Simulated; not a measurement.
# SnSe4Cu2Zn, r2SCAN: a self-consistent calculation at fixed positions

Program: an electronic-structure code (development build), plane waves with its own PAW datasets. The cell is strained, with displaced atoms. It was generated, and needn't be a real material.

## Input

Lengths are in Å, energies in eV and positions fractional. Keys for the starting density, mixing and convergence are left out.

```yaml
crystal:
  lattice:
    - [-0.15284, 5.750132, 0.007874]
    - [5.850661, -0.15284, 0.267546]
    - [2.582272, 2.790798, -5.626132]
  atoms:
    - { symbol: Sn, position: [0.522897, 0.519221, 0.960554] }
    - { symbol: Se, position: [0.617275, 0.642894, 0.238856] }
    - { symbol: Se, position: [0.376484, 0.907518, 0.736207] }
    - { symbol: Se, position: [0.124667, 0.094123, 0.26906] }
    - { symbol: Se, position: [0.899711, 0.380637, 0.745488] }
    - { symbol: Cu, position: [0.700804, 0.247244, 0.528955] }
    - { symbol: Cu, position: [0.212204, 0.767922, 0.49159] }
    - { symbol: Zn, position: [0.996631, 0.0605, 0.951608] }
kpoints:
  mp_grid: { grid: [4, 4, 3], shift: [0.5, 0.0, 0.0] }
magnetization:
  spin_polarized: false
scf:
  occupations: { method: methfessel_paxton, width: 0.0901 }
  lower_state_search: "off"
hamiltonian:
  pseudopotentials: { kind: paw }
  xc: r2scan
basis:
  ecutwfc: 500
```

## Result

- Free energy: -44541.4503 eV per cell, -5567.6813 eV per atom (its zero depends on the PAW datasets)
- Energy extrapolated to zero smearing: -44541.4505 eV per cell
- Valence electrons: 128
- k-points at the start of the run: 24
- Spin: not polarised

Electrons near each atom are the smooth valence density's integral over a sphere (radii in Å: Sn 1.40, Se 1.40, Cu 1.40, Zn 1.40). The spheres may overlap, only waves up to 11 Å⁻¹ are summed, and the values aren't ionic charges.

| Atom | Electrons |
|---|---|
| Sn 1 | 12.24 |
| Se 2 | 15.07 |
| Se 3 | 15.15 |
| Se 4 | 15.08 |
| Se 5 | 15.35 |
| Cu 6 | 18.45 |
| Cu 7 | 18.61 |
| Zn 8 | 11.34 |

Long-wave Fourier components of the smooth valence density, as its integral over the cell times exp(-iG·r), in electrons:

| h k l | d, Å | Re | Im |
|---|---|---|---|
| 0 0 1 | 5.746 | -15.6 | 8.17 |
| 0 1 0 | 5.400 | 5.11 | -1.32 |
| 1 0 0 | 5.151 | -1.02 | -0.57 |
| 1 0 1 | 5.125 | -4.28 | 5.79 |
| 0 1 1 | 5.014 | 3.35 | -2.44 |
| 1 -1 0 | 4.203 | -12.2 | -8.16 |
| 1 1 1 | 3.986 | -12.9 | -10.6 |
| 1 -1 1 | 3.497 | 46.7 | -30.7 |
| 1 1 0 | 3.384 | 43.4 | -44.7 |
| 0 1 -1 | 3.345 | -13.4 | -0.26 |
| 1 -1 -1 | 3.297 | 45.4 | 55.8 |
| 1 0 -1 | 3.196 | 2.88 | 2.85 |
| 1 0 2 | 3.178 | 6.24 | 8.32 |
| 1 1 2 | 3.176 | 47.6 | 51.9 |

This state isn't known to be the ground state.
